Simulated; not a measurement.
# Pt4Se8, PBEsol: a self-consistent calculation at fixed positions

Program: an electronic-structure code (development build), plane waves with its own PAW datasets. The cell is strained, with displaced atoms. It was generated, and needn't be a real material.

## Input

Lengths are in Å, energies in eV and positions fractional. Keys for the starting density, mixing and convergence are left out.

```yaml
crystal:
  lattice:
    - [5.619512, 3.233307, 0.000888]
    - [-3.718216, 6.417899, 0.031704]
    - [-0.01017, 0.019009, 5.072374]
  atoms:
    - { symbol: Pt, position: [0.01124, 0.011281, 0.993637] }
    - { symbol: Pt, position: [0.006719, 0.51391, 0.019073] }
    - { symbol: Pt, position: [0.497025, 0.244902, 0.014992] }
    - { symbol: Pt, position: [0.496821, 0.747986, 0.008274] }
    - { symbol: Se, position: [0.149691, 0.267456, 0.2603] }
    - { symbol: Se, position: [0.184077, 0.776352, 0.251274] }
    - { symbol: Se, position: [0.659241, 0.99903, 0.244814] }
    - { symbol: Se, position: [0.663301, 0.513748, 0.251101] }
    - { symbol: Se, position: [0.322316, 0.006684, 0.771231] }
    - { symbol: Se, position: [0.322314, 0.478795, 0.736576] }
    - { symbol: Se, position: [0.830468, 0.252942, 0.740155] }
    - { symbol: Se, position: [0.817808, 0.764987, 0.757979] }
kpoints:
  mp_grid: { grid: [3, 3, 4], shift: [0.0, 0.5, 0.0] }
magnetization:
  spin_polarized: false
scf:
  occupations: { method: fermi_dirac }
  lower_state_search: "off"
hamiltonian:
  pseudopotentials: { kind: paw }
  xc: pbesol
basis:
  ecutwfc: 420
```

## Result

- Free energy: -92932.8463 eV per cell, -7744.4039 eV per atom (its zero depends on the PAW datasets)
- Energy extrapolated to zero smearing: -92932.7932 eV per cell
- Valence electrons: 200
- k-points at the start of the run: 19
- Spin: not polarised

Electrons near each atom are the smooth valence density's integral over a sphere (radii in Å: Pt 1.40, Se 1.40). The spheres may overlap, only waves up to 11 Å⁻¹ are summed, and the values aren't ionic charges.

| Atom | Electrons |
|---|---|
| Pt 1 | 17.30 |
| Pt 2 | 17.14 |
| Pt 3 | 17.21 |
| Pt 4 | 17.30 |
| Se 5 | 15.13 |
| Se 6 | 15.17 |
| Se 7 | 15.12 |
| Se 8 | 15.12 |
| Se 9 | 15.27 |
| Se 10 | 15.01 |
| Se 11 | 14.98 |
| Se 12 | 15.08 |

Long-wave Fourier components of the smooth valence density, as its integral over the cell times exp(-iG·r), in electrons:

| h k l | d, Å | Re | Im |
|---|---|---|---|
| 0 1 0 | 7.417 | 2.42 | -1.12 |
| 1 0 0 | 6.483 | -0.72 | -2.95 |
| 0 0 1 | 5.072 | 59.0 | -3.50 |
| 1 -1 0 | 4.888 | 2.04 | 2.33 |
| 1 1 0 | 4.874 | -2.50 | -3.45 |
| 0 1 1 | 4.204 | 6.78 | 4.85 |
| 0 1 -1 | 4.170 | 0.79 | 0.09 |
| 1 0 1 | 3.995 | -1.48 | 0.37 |
| 1 0 -1 | 3.994 | -0.81 | -3.70 |
| 0 2 0 | 3.708 | 0.24 | 4.38 |
| 1 -1 -1 | 3.529 | -1.47 | -8.48 |
| 1 1 1 | 3.525 | -5.77 | -1.03 |
| 1 -1 1 | 3.510 | -0.31 | 1.71 |
| 1 1 -1 | 3.504 | 1.69 | -1.18 |

This state isn't known to be the ground state.
